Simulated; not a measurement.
# LiCs2F6Ga, PBE: a self-consistent calculation at fixed positions

Program: an electronic-structure code (development build), plane waves with its own PAW datasets. The cell is a slab in vacuum. It was generated, and needn't be a real material.

## Input

Lengths are in Å, energies in eV and positions fractional. Keys for the starting density, mixing and convergence are left out.

```yaml
crystal:
  lattice:
    - [10.700712, 0.0, 0.0]
    - [0.014932, 5.037788, 0.0]
    - [0.0, 0.0, 20.1867692]
  atoms:
    - { symbol: Li, position: [0.086332, 0.522674, 0.46808494] }
    - { symbol: Cs, position: [0.428042, 0.267224, 0.45411619] }
    - { symbol: Cs, position: [0.763027, 0.744529, 0.46496792] }
    - { symbol: F, position: [0.242694, 0.782464, 0.44562787] }
    - { symbol: F, position: [0.520462, 0.742084, 0.55223641] }
    - { symbol: F, position: [0.054877, 0.787564, 0.52245053] }
    - { symbol: F, position: [0.175986, 0.266889, 0.52785239] }
    - { symbol: F, position: [0.95753, 0.199777, 0.46568589] }
    - { symbol: F, position: [0.666805, 0.205405, 0.55437213] }
    - { symbol: Ga, position: [0.111987, 0.987193, 0.46378222] }
kpoints:
  mp_grid: { grid: [2, 4, 1], shift: [0.0, 0.0, 0.0] }
magnetization:
  spin_polarized: false
scf:
  occupations: { method: fermi_dirac }
hamiltonian:
  pseudopotentials: { kind: paw }
  xc: pbe
basis:
  ecutwfc: 420
efield:
  axis: 3
  dipole_correction: true
  amplitude: -0.273
```

## Result

- Free energy: -20182.4343 eV per cell, -2018.2434 eV per atom (its zero depends on the PAW datasets)
- Energy extrapolated to zero smearing: -20182.3041 eV per cell
- Valence electrons: 76
- k-points at the start of the run: 6
- Spin: not polarised

Electrons near each atom are the smooth valence density's integral over a sphere (radii in Å: Li 1.40, Cs 1.40, F 0.96, Ga 1.40). The spheres may overlap, only waves up to 11 Å⁻¹ are summed, and the values aren't ionic charges.

| Atom | Electrons |
|---|---|
| Li 1 | 3.57 |
| Cs 2 | 6.66 |
| Cs 3 | 6.66 |
| F 4 | 6.72 |
| F 5 | 6.51 |
| F 6 | 6.82 |
| F 7 | 6.65 |
| F 8 | 6.66 |
| F 9 | 6.51 |
| Ga 10 | 13.46 |

Long-wave Fourier components of the smooth valence density, as its integral over the cell times exp(-iG·r), in electrons:

| h k l | d, Å | Re | Im |
|---|---|---|---|
| 0 0 1 | 20.187 | -72.6 | -4.39 |
| 1 0 0 | 10.701 | 11.4 | -11.6 |
| 0 0 2 | 10.093 | 63.2 | 7.97 |
| 1 0 1 | 9.454 | -15.9 | 6.98 |
| 1 0 -1 | 9.454 | -7.41 | 15.6 |
| 1 0 2 | 7.342 | 20.1 | -2.29 |
| 1 0 -2 | 7.342 | 4.61 | -18.6 |
| 0 0 3 | 6.729 | -49.3 | -10.2 |
| 1 0 3 | 5.696 | -23.1 | -1.97 |
| 1 0 -3 | 5.696 | -3.21 | 20.3 |
| 2 0 0 | 5.350 | 4.00 | -21.4 |
| 2 0 1 | 5.172 | -0.79 | 22.4 |
| 2 0 -1 | 5.172 | -7.30 | 19.1 |
| 0 0 4 | 5.047 | 33.3 | 11.0 |

This state isn't known to be the ground state.
